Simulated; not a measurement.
# SMo2, PBE with spin-orbit coupling: a self-consistent calculation at fixed positions

Program: an electronic-structure code (development build), plane waves with its own PAW datasets. The cell is a known structure type with other elements put in, at an estimated volume. It was generated, and needn't be a real material.

## Input

Lengths are in Å, energies in eV and positions fractional. Keys for the starting density, mixing and convergence are left out.

```yaml
crystal:
  lattice:
    - [0.0, 3.322909, 3.322909]
    - [3.322909, 0.0, 3.322909]
    - [3.322909, 3.322909, 0.0]
  atoms:
    - { symbol: S, position: [0.0, 0.0, 0.0] }
    - { symbol: Mo, position: [0.25, 0.25, 0.25] }
    - { symbol: Mo, position: [0.75, 0.75, 0.75] }
kpoints:
  mp_grid: { grid: [5, 5, 5], shift: [0.0, 0.0, 0.0] }
magnetization:
  noncollinear: true
  spin_orbit: true
scf:
  occupations: { method: cold, width: 0.0448 }
hamiltonian:
  pseudopotentials: { kind: paw_fr }
  xc: pbe
basis:
  ecutwfc: 420
```

## Result

- Free energy: -10811.2172 eV per cell, -3603.7391 eV per atom (its zero depends on the PAW datasets)
- Energy extrapolated to zero smearing: -10811.2175 eV per cell
- Valence electrons: 34
- k-points at the start of the run: 10
- Spin: spinor wavefunctions, with every site's spin moment under 0.01 μB

Electrons near each atom are the smooth valence density's integral over a sphere (radii in Å: S 1.32, Mo 1.40). The spheres may overlap, only waves up to 11 Å⁻¹ are summed, and the values aren't ionic charges.

| Atom | Electrons |
|---|---|
| S 1 | 5.15 |
| Mo 2 | 12.12 |
| Mo 3 | 12.12 |

Long-wave Fourier components of the smooth valence density, as its integral over the cell times exp(-iG·r), in electrons:

| h k l | d, Å | Re | Im |
|---|---|---|---|
| 0 0 1 | 3.837 | 3.51 | 0.00 |
| 0 1 0 | 3.837 | 3.51 | 0.00 |
| 1 0 0 | 3.837 | 3.51 | 0.00 |
| 1 1 1 | 3.837 | 3.51 | 0.00 |
| 0 1 1 | 3.323 | -13.8 | 0.00 |
| 1 0 1 | 3.323 | -13.8 | 0.00 |
| 1 1 0 | 3.323 | -13.8 | 0.00 |
| 0 1 -1 | 2.350 | 12.8 | 0.00 |
| 1 0 -1 | 2.350 | 12.8 | 0.00 |
| 1 1 2 | 2.350 | 12.8 | 0.00 |
| 1 2 1 | 2.350 | 12.8 | 0.00 |
| 1 -1 0 | 2.350 | 12.8 | 0.00 |
| 2 1 1 | 2.350 | 12.8 | 0.00 |
| 0 1 2 | 2.004 | 0.69 | 0.00 |

A later search on this cell and these settings reached a state 184 meV per atom lower, so the state above isn't the ground state.
